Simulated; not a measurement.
# NiGaF6, r2SCAN +U: a self-consistent calculation at fixed positions

Program: an electronic-structure code (development build), plane waves with its own PAW datasets. The cell is a known structure type with other elements put in, then strained and with its atoms displaced. It was generated, and needn't be a real material.

## Input

Lengths are in Å, energies in eV and positions fractional. Keys for the starting density, mixing and convergence are left out.

```yaml
crystal:
  lattice:
    - [2.582688, 4.318397, 0.014624]
    - [-2.512339, 4.277781, -0.050622]
    - [-2.477689, 1.393878, 4.462803]
  atoms:
    - { symbol: Ni, position: [0.523396, 0.992945, 0.541608] }
    - { symbol: Ga, position: [8.8e-05, 0.019369, 0.019852] }
    - { symbol: F, position: [0.409008, 0.589422, 0.217574] }
    - { symbol: F, position: [0.989574, 0.129949, 0.263645] }
    - { symbol: F, position: [0.845513, 0.729064, 0.271694] }
    - { symbol: F, position: [0.58858, 0.434581, 0.760606] }
    - { symbol: F, position: [0.91819, 0.862625, 0.690329] }
    - { symbol: F, position: [0.211013, 0.182721, 0.770193] }
kpoints:
  mp_grid: { grid: [4, 5, 4], shift: [0.0, 0.0, 0.0] }
magnetization:
  spin_polarized: true
scf:
  occupations: { method: fermi_dirac, width: 0.0288 }
hamiltonian:
  pseudopotentials: { kind: paw }
  xc: r2scan
  hubbard:
    projectors: all-electron-ortho-atomic
    sites: [{ species: Ni, l: d, u_eff: 2.87 }]
basis:
  ecutwfc: 500
```

## Result

- Free energy: -14490.7115 eV per cell, -1811.3389 eV per atom (its zero depends on the PAW datasets)
- Energy extrapolated to zero smearing: -14490.7046 eV per cell
- Valence electrons: 73
- k-points at the start of the run: 42
- Spin: collinear
- Total spin moment of the cell: about 3.0 μB

Electrons near each atom are the smooth valence density's integral over a sphere (radii in Å: Ni 1.38, Ga 1.40, F 0.96). The spheres may overlap, only waves up to 11 Å⁻¹ are summed, and the values aren't ionic charges. The spin moments are the program's own, from other spheres that don't overlap.

| Atom | Electrons | Spin moment, μB |
|---|---|---|
| Ni 1 | 16.95 | 1.75 |
| Ga 2 | 13.93 | 0.00 |
| F 3 | 6.66 | 0.18 |
| F 4 | 6.84 | 0.13 |
| F 5 | 6.62 | 0.26 |
| F 6 | 6.68 | 0.11 |
| F 7 | 6.66 | 0.27 |
| F 8 | 6.73 | 0.09 |

Eigenvalues of the Hubbard occupation matrices (spin up; spin down):

- Ni 1 3d: 0.99 1.00 1.00 1.00 1.00; 0.06 0.11 0.94 1.00 1.00

Long-wave Fourier components of the smooth valence density, as its integral over the cell times exp(-iG·r), in electrons:

| h k l | d, Å | Re | Im |
|---|---|---|---|
| 0 0 1 | 4.500 | -5.52 | 2.38 |
| 1 0 0 | 4.217 | 1.53 | 4.69 |
| 0 1 1 | 4.109 | 1.08 | 0.64 |
| 1 1 0 | 4.105 | 3.00 | 0.22 |
| 0 1 0 | 3.702 | 23.1 | 0.87 |
| 1 0 -1 | 3.664 | 17.8 | 3.07 |
| 1 1 1 | 3.611 | 21.4 | -12.8 |
| 1 0 1 | 2.704 | 18.2 | -11.5 |
| 1 1 -1 | 2.666 | 23.6 | 2.04 |
| 0 1 2 | 2.633 | 24.6 | -9.03 |
| 1 -1 -1 | 2.547 | 7.56 | 0.98 |
| 2 1 0 | 2.515 | 6.16 | -1.44 |
| 1 2 1 | 2.480 | 7.37 | -12.6 |
| 0 1 -1 | 2.322 | -11.8 | -6.97 |

This state isn't known to be the ground state.
